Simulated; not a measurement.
# Ce2Rh6Sn3, PBE: a self-consistent calculation at fixed positions

Program: an electronic-structure code (development build), plane waves with its own PAW datasets. The cell is a known structure type with other elements put in, then strained and with its atoms displaced. It was generated, and needn't be a real material.

## Input

Lengths are in Å, energies in eV and positions fractional. Keys for the starting density, mixing and convergence are left out.

```yaml
crystal:
  lattice:
    - [3.916253, 6.778633, -2.2e-05]
    - [-3.915554, 6.77823, -0.002921]
    - [0.001555, -0.000911, 4.198059]
  atoms:
    - { symbol: Ce, position: [0.332789, 0.331287, 0.980335] }
    - { symbol: Ce, position: [0.670878, 0.669332, 0.99692] }
    - { symbol: Rh, position: [0.714264, 0.287432, 0.502067] }
    - { symbol: Rh, position: [0.292097, 0.003421, 0.498314] }
    - { symbol: Rh, position: [0.003857, 0.703614, 0.508039] }
    - { symbol: Sn, position: [0.380893, 0.620312, 0.514928] }
    - { symbol: Sn, position: [0.621392, 0.003806, 0.501311] }
    - { symbol: Sn, position: [0.005691, 0.375111, 0.504172] }
    - { symbol: Rh, position: [0.192046, 0.806021, 0.996583] }
    - { symbol: Rh, position: [0.809764, 0.003928, 0.984898] }
    - { symbol: Rh, position: [0.004756, 0.185169, 0.007585] }
kpoints:
  mp_grid: { grid: [3, 3, 4], shift: [0.0, 0.0, 0.0] }
magnetization:
  spin_polarized: false
scf:
  occupations: { method: fermi_dirac }
  lower_state_search: "off"
hamiltonian:
  pseudopotentials: { kind: paw }
  xc: pbe
basis:
  ecutwfc: 420
```

## Result

- Free energy: -69644.8723 eV per cell, -6331.3520 eV per atom (its zero depends on the PAW datasets)
- Energy extrapolated to zero smearing: -69644.5156 eV per cell
- Valence electrons: 168
- k-points at the start of the run: 19
- Spin: not polarised

Electrons near each atom are the smooth valence density's integral over a sphere (radii in Å: Ce 1.40, Rh 1.40, Sn 1.40). The spheres may overlap, only waves up to 11 Å⁻¹ are summed, and the values aren't ionic charges.

| Atom | Electrons |
|---|---|
| Ce 1 | 9.29 |
| Ce 2 | 9.27 |
| Rh 3 | 16.19 |
| Rh 4 | 16.20 |
| Rh 5 | 16.19 |
| Sn 6 | 12.62 |
| Sn 7 | 12.65 |
| Sn 8 | 12.66 |
| Rh 9 | 16.33 |
| Rh 10 | 16.34 |
| Rh 11 | 16.33 |

Long-wave Fourier components of the smooth valence density, as its integral over the cell times exp(-iG·r), in electrons:

| h k l | d, Å | Re | Im |
|---|---|---|---|
| 1 0 0 | 6.782 | 19.5 | -0.96 |
| 0 1 0 | 6.781 | 19.4 | -1.16 |
| 1 1 0 | 6.778 | 18.5 | 0.35 |
| 0 0 1 | 4.198 | -16.9 | 3.97 |
| 1 -1 0 | 3.916 | -18.9 | 8.49 |
| 2 1 0 | 3.914 | -18.5 | -6.60 |
| 1 2 0 | 3.914 | -18.1 | 6.88 |
| 0 1 -1 | 3.571 | 14.7 | 1.39 |
| 1 0 1 | 3.570 | 13.1 | -0.30 |
| 1 1 -1 | 3.570 | 16.5 | -0.79 |
| 1 0 -1 | 3.569 | 13.2 | 0.35 |
| 1 1 1 | 3.568 | 11.0 | 0.69 |
| 0 1 1 | 3.568 | 12.5 | 0.44 |
| 2 0 0 | 3.391 | -10.3 | -0.78 |

This state isn't known to be the ground state.
